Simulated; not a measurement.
# SnSe3SCu2Hg, r2SCAN: a self-consistent calculation at fixed positions

Program: an electronic-structure code (development build), plane waves with its own PAW datasets. The cell is a crystal's, with a point defect. It was generated, and needn't be a real material.

## Input

Lengths are in Å, energies in eV and positions fractional. Keys for the starting density, mixing and convergence are left out.

```yaml
crystal:
  lattice:
    - [-0.070895, 5.680958, -0.205716]
    - [5.705902, -0.070895, -0.1393]
    - [2.95394, 3.006518, -5.968931]
  atoms:
    - { symbol: Sn, position: [0.433005, 0.466887, 0.994677] }
    - { symbol: Se, position: [0.36927, 0.392859, 0.727328] }
    - { symbol: Se, position: [0.593789, 0.150874, 0.282511] }
    - { symbol: Se, position: [0.863433, 0.937225, 0.697545] }
    - { symbol: S, position: [0.142988, 0.713579, 0.219758] }
    - { symbol: Cu, position: [0.744368, 0.261823, 0.498204] }
    - { symbol: Cu, position: [0.29917, 0.801337, 0.427711] }
    - { symbol: Hg, position: [0.016951, 0.984768, 0.02932] }
kpoints:
  mp_grid: { grid: [4, 4, 3], shift: [0.5, 0.5, 0.5] }
magnetization:
  spin_polarized: false
scf:
  occupations: { method: fermi_dirac, width: 0.1439 }
  lower_state_search: "off"
hamiltonian:
  pseudopotentials: { kind: paw }
  xc: r2scan
basis:
  ecutwfc: 500
```

## Result

- Free energy: -50467.8571 eV per cell, -6308.4821 eV per atom (its zero depends on the PAW datasets)
- Energy extrapolated to zero smearing: -50467.8127 eV per cell
- Valence electrons: 126
- k-points at the start of the run: 24
- Spin: not polarised

Electrons near each atom are the smooth valence density's integral over a sphere (radii in Å: Sn 1.40, Se 1.40, S 1.32, Cu 1.40, Hg 1.40). The spheres may overlap, only waves up to 11 Å⁻¹ are summed, and the values aren't ionic charges.

| Atom | Electrons |
|---|---|
| Sn 1 | 12.24 |
| Se 2 | 15.35 |
| Se 3 | 15.29 |
| Se 4 | 15.10 |
| S 5 | 5.94 |
| Cu 6 | 18.71 |
| Cu 7 | 18.75 |
| Hg 8 | 19.06 |

Long-wave Fourier components of the smooth valence density, as its integral over the cell times exp(-iG·r), in electrons:

| h k l | d, Å | Re | Im |
|---|---|---|---|
| 0 0 1 | 5.780 | -13.2 | -1.70 |
| 1 0 1 | 5.241 | 9.67 | -6.32 |
| 0 1 1 | 5.215 | 1.55 | -6.87 |
| 0 1 0 | 5.015 | 18.9 | -11.5 |
| 1 0 0 | 4.951 | -8.36 | -0.89 |
| 1 -1 0 | 4.076 | 0.79 | -1.48 |
| 1 1 1 | 3.965 | -19.1 | 1.57 |
| 1 1 2 | 3.407 | 50.8 | -32.1 |
| 1 -1 1 | 3.357 | 34.6 | 39.2 |
| 1 -1 -1 | 3.305 | 59.4 | -39.4 |
| 1 0 2 | 3.299 | 20.2 | -17.0 |
| 0 1 2 | 3.268 | -4.34 | -0.28 |
| 1 1 0 | 3.148 | 52.3 | 30.7 |
| 0 1 -1 | 3.122 | -5.22 | 12.9 |

This state isn't known to be the ground state.
